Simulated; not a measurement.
# Ca2Au4Ge4, a composed functional: a self-consistent calculation at fixed positions

Program: an electronic-structure code (development build), plane waves with its own PAW datasets. The cell is a known structure type with other elements put in, at an estimated volume, with no exact symmetry. It was generated, and needn't be a real material.

## Input

Lengths are in Å, energies in eV and positions fractional. Keys for the starting density, mixing and convergence are left out.

```yaml
crystal:
  lattice:
    - [-2.26931113, 6.57562563, 5.00755787]
    - [4.47347782, -0.03814702, 0.0213472]
    - [2.1930171, 2.18934028, -5.03730299]
  atoms:
    - { symbol: Ca, position: [0.99231, 0.982498, 0.993443] }
    - { symbol: Ca, position: [0.499461, 0.02261, 0.458752] }
    - { symbol: Au, position: [0.375131, 0.261017, 0.829565] }
    - { symbol: Au, position: [0.856927, 0.322378, 0.31666] }
    - { symbol: Au, position: [0.13139, 0.798817, 0.585233] }
    - { symbol: Au, position: [0.625985, 0.729248, 0.155357] }
    - { symbol: Ge, position: [0.21369, 0.37606, 0.431945] }
    - { symbol: Ge, position: [0.691631, 0.32906, 0.937751] }
    - { symbol: Ge, position: [0.284057, 0.573367, 0.045658] }
    - { symbol: Ge, position: [0.781758, 0.587658, 0.544695] }
kpoints:
  mp_grid: { grid: [3, 5, 4], shift: [0.0, 0.0, 0.0] }
magnetization:
  spin_polarized: false
scf:
  occupations: { method: methfessel_paxton, width: 0.0248 }
  lower_state_search: "off"
hamiltonian:
  pseudopotentials: { kind: paw }
  xc: { exchange: { b88: 0.82, rpbe: 0.18 }, correlation: pbesol }
basis:
  ecutwfc: 420
```

## Result

- Free energy: -73698.5000 eV per cell, -7369.8500 eV per atom (its zero depends on the PAW datasets)
- Energy extrapolated to zero smearing: -73698.5001 eV per cell
- Valence electrons: 152
- k-points at the start of the run: 31
- Spin: not polarised

Electrons near each atom are the smooth valence density's integral over a sphere (radii in Å: Ca 1.40, Au 1.40, Ge 1.40). The spheres may overlap, only waves up to 11 Å⁻¹ are summed, and the values aren't ionic charges.

| Atom | Electrons |
|---|---|
| Ca 1 | 8.40 |
| Ca 2 | 8.46 |
| Au 3 | 18.10 |
| Au 4 | 18.14 |
| Au 5 | 18.01 |
| Au 6 | 18.16 |
| Ge 7 | 13.44 |
| Ge 8 | 13.43 |
| Ge 9 | 13.12 |
| Ge 10 | 13.42 |

Long-wave Fourier components of the smooth valence density, as its integral over the cell times exp(-iG·r), in electrons:

| h k l | d, Å | Re | Im |
|---|---|---|---|
| 1 0 0 | 8.018 | -3.88 | 0.82 |
| 0 0 1 | 5.350 | -3.29 | -7.93 |
| 1 0 -1 | 5.040 | -41.4 | 7.98 |
| 0 1 0 | 4.103 | -24.1 | -6.37 |
| 1 -1 -1 | 4.074 | -19.1 | 6.46 |
| 1 0 1 | 4.029 | -0.98 | 1.26 |
| 2 0 0 | 4.009 | -29.5 | -3.02 |
| 1 -1 0 | 3.944 | 0.88 | -10.1 |
| 0 1 1 | 3.878 | 4.91 | 2.05 |
| 2 0 -1 | 3.654 | 7.11 | 1.76 |
| 2 -1 -1 | 3.427 | 5.87 | 3.83 |
| 1 1 0 | 3.418 | 1.78 | -0.08 |
| 2 -1 0 | 3.157 | 4.39 | -13.5 |
| 1 1 1 | 3.104 | -0.81 | 12.9 |

This state isn't known to be the ground state.
